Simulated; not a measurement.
# GeMnBr6, PBEsol: a self-consistent calculation at fixed positions

Program: an electronic-structure code (development build), plane waves with its own PAW datasets. The cell is a known structure type with other elements put in, then strained and with its atoms displaced. It was generated, and needn't be a real material.

## Input

Lengths are in Å, energies in eV and positions fractional. Keys for the starting density, mixing and convergence are left out.

```yaml
crystal:
  lattice:
    - [3.507152, 5.924412, -0.156435]
    - [-3.647362, 6.005362, -0.146292]
    - [0.037903, -4.128821, 6.348476]
  atoms:
    - { symbol: Ge, position: [0.954692, 0.035446, 0.998253] }
    - { symbol: Mn, position: [0.51242, 0.500861, 0.512744] }
    - { symbol: Br, position: [0.419917, 0.805272, 0.208342] }
    - { symbol: Br, position: [0.019715, 0.445107, 0.189399] }
    - { symbol: Br, position: [0.810664, 0.009558, 0.219546] }
    - { symbol: Br, position: [0.575384, 0.164144, 0.749327] }
    - { symbol: Br, position: [0.978594, 0.589745, 0.763045] }
    - { symbol: Br, position: [0.16375, 0.94616, 0.696817] }
kpoints:
  mp_grid: { grid: [3, 3, 3], shift: [0.0, 0.0, 0.0] }
magnetization:
  spin_polarized: false
scf:
  occupations: { method: fermi_dirac }
  lower_state_search: "off"
hamiltonian:
  pseudopotentials: { kind: paw }
  xc: pbesol
basis:
  ecutwfc: 420
```

## Result

- Free energy: -24538.0420 eV per cell, -3067.2553 eV per atom (its zero depends on the PAW datasets)
- Energy extrapolated to zero smearing: -24537.7586 eV per cell
- Valence electrons: 71
- k-points at the start of the run: 14
- Spin: not polarised

Electrons near each atom are the smooth valence density's integral over a sphere (radii in Å: Ge 1.40, Mn 1.40, Br 1.40). The spheres may overlap, only waves up to 11 Å⁻¹ are summed, and the values aren't ionic charges.

| Atom | Electrons |
|---|---|
| Ge 1 | 12.64 |
| Mn 2 | 13.49 |
| Br 3 | 5.88 |
| Br 4 | 5.91 |
| Br 5 | 5.98 |
| Br 6 | 5.98 |
| Br 7 | 5.91 |
| Br 8 | 5.88 |

Long-wave Fourier components of the smooth valence density, as its integral over the cell times exp(-iG·r), in electrons:

| h k l | d, Å | Re | Im |
|---|---|---|---|
| 0 0 1 | 6.242 | 2.40 | 1.60 |
| 0 1 0 | 5.843 | 4.35 | 0.52 |
| 1 1 -1 | 5.761 | 1.90 | 0.57 |
| 1 0 0 | 5.728 | 4.67 | 4.65 |
| 0 1 -1 | 5.222 | 19.1 | -2.30 |
| 1 0 -1 | 5.162 | 21.9 | 3.93 |
| 1 1 0 | 4.917 | 21.1 | 1.95 |
| 1 1 -2 | 3.773 | 27.0 | -0.71 |
| 0 1 1 | 3.695 | 21.8 | -2.60 |
| 1 0 1 | 3.657 | 23.5 | 2.92 |
| 1 -1 0 | 3.576 | 10.0 | 3.90 |
| 1 2 -1 | 3.507 | 16.3 | -0.68 |
| 2 1 -1 | 3.439 | 7.75 | 2.43 |
| 0 1 -2 | 3.238 | -5.29 | -3.41 |

This state isn't known to be the ground state.
